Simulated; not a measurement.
# Cu2P2O8, a composed functional: a self-consistent calculation at fixed positions

Program: an electronic-structure code (development build), plane waves with its own PAW datasets. The cell is a known structure type with other elements put in, at an estimated volume. It was generated, and needn't be a real material.

## Input

Lengths are in Å, energies in eV and positions fractional. Keys for the starting density, mixing and convergence are left out.

```yaml
crystal:
  lattice:
    - [0.0, 4.7811132, 0.0]
    - [4.7811132, 0.0, 0.0]
    - [2.3905566, 2.3905566, -5.31568503]
  atoms:
    - { symbol: Cu, position: [0.5, 0.5, 0.0] }
    - { symbol: Cu, position: [0.25, 0.75, 0.5] }
    - { symbol: P, position: [0.0, 0.0, 0.0] }
    - { symbol: P, position: [0.75, 0.25, 0.5] }
    - { symbol: O, position: [0.2333, 0.3355, 0.8456] }
    - { symbol: O, position: [0.0855, 0.1711, 0.3456] }
    - { symbol: O, position: [0.9211, 0.8189, 0.8456] }
    - { symbol: O, position: [0.5689, 0.4833, 0.3456] }
    - { symbol: O, position: [0.5167, 0.9145, 0.6544] }
    - { symbol: O, position: [0.6645, 0.0789, 0.1544] }
    - { symbol: O, position: [0.8289, 0.4311, 0.6544] }
    - { symbol: O, position: [0.1811, 0.7667, 0.1544] }
kpoints:
  mp_grid: { grid: [4, 4, 4], shift: [0.0, 0.0, 0.0] }
magnetization:
  spin_polarized: false
scf:
  occupations: { method: fermi_dirac, width: 0.022 }
  lower_state_search: "off"
hamiltonian:
  pseudopotentials: { kind: paw }
  xc: { exchange: r2scan, correlation: pbe }
basis:
  ecutwfc: 500
```

## Result

- Free energy: -19320.7135 eV per cell, -1610.0595 eV per atom (its zero depends on the PAW datasets)
- Energy extrapolated to zero smearing: -19320.7048 eV per cell
- Valence electrons: 96
- k-points at the start of the run: 14
- Spin: not polarised

Electrons near each atom are the smooth valence density's integral over a sphere (radii in Å: Cu 1.40, P 1.39, O 0.95). The spheres may overlap, only waves up to 11 Å⁻¹ are summed, and the values aren't ionic charges.

| Atom | Electrons |
|---|---|
| Cu 1 | 18.13 |
| Cu 2 | 18.13 |
| P 3 | 7.42 |
| P 4 | 7.42 |
| O 5 | 5.72 |
| O 6 | 5.72 |
| O 7 | 5.72 |
| O 8 | 5.72 |
| O 9 | 5.72 |
| O 10 | 5.72 |
| O 11 | 5.72 |
| O 12 | 5.72 |

Long-wave Fourier components of the smooth valence density, as its integral over the cell times exp(-iG·r), in electrons:

| h k l | d, Å | Re | Im |
|---|---|---|---|
| 0 1 0 | 4.361 | -11.9 | 11.9 |
| 0 1 1 | 4.361 | -11.9 | -11.9 |
| 1 0 0 | 4.361 | -11.9 | -11.9 |
| 1 0 1 | 4.361 | -11.9 | 11.9 |
| 1 1 0 | 2.853 | 30.0 | 0.00 |
| 1 1 2 | 2.853 | 30.0 | 0.00 |
| 1 -1 1 | 2.853 | 30.0 | 0.00 |
| 1 -1 -1 | 2.853 | 30.0 | 0.00 |
| 0 1 2 | 2.847 | -7.08 | 7.08 |
| 0 1 -1 | 2.847 | -7.08 | -7.08 |
| 1 0 2 | 2.847 | -7.08 | -7.08 |
| 1 0 -1 | 2.847 | -7.08 | 7.08 |
| 0 0 2 | 2.658 | 17.7 | 0.00 |
| 0 2 1 | 2.391 | 6.83 | 0.00 |

This state isn't known to be the ground state.
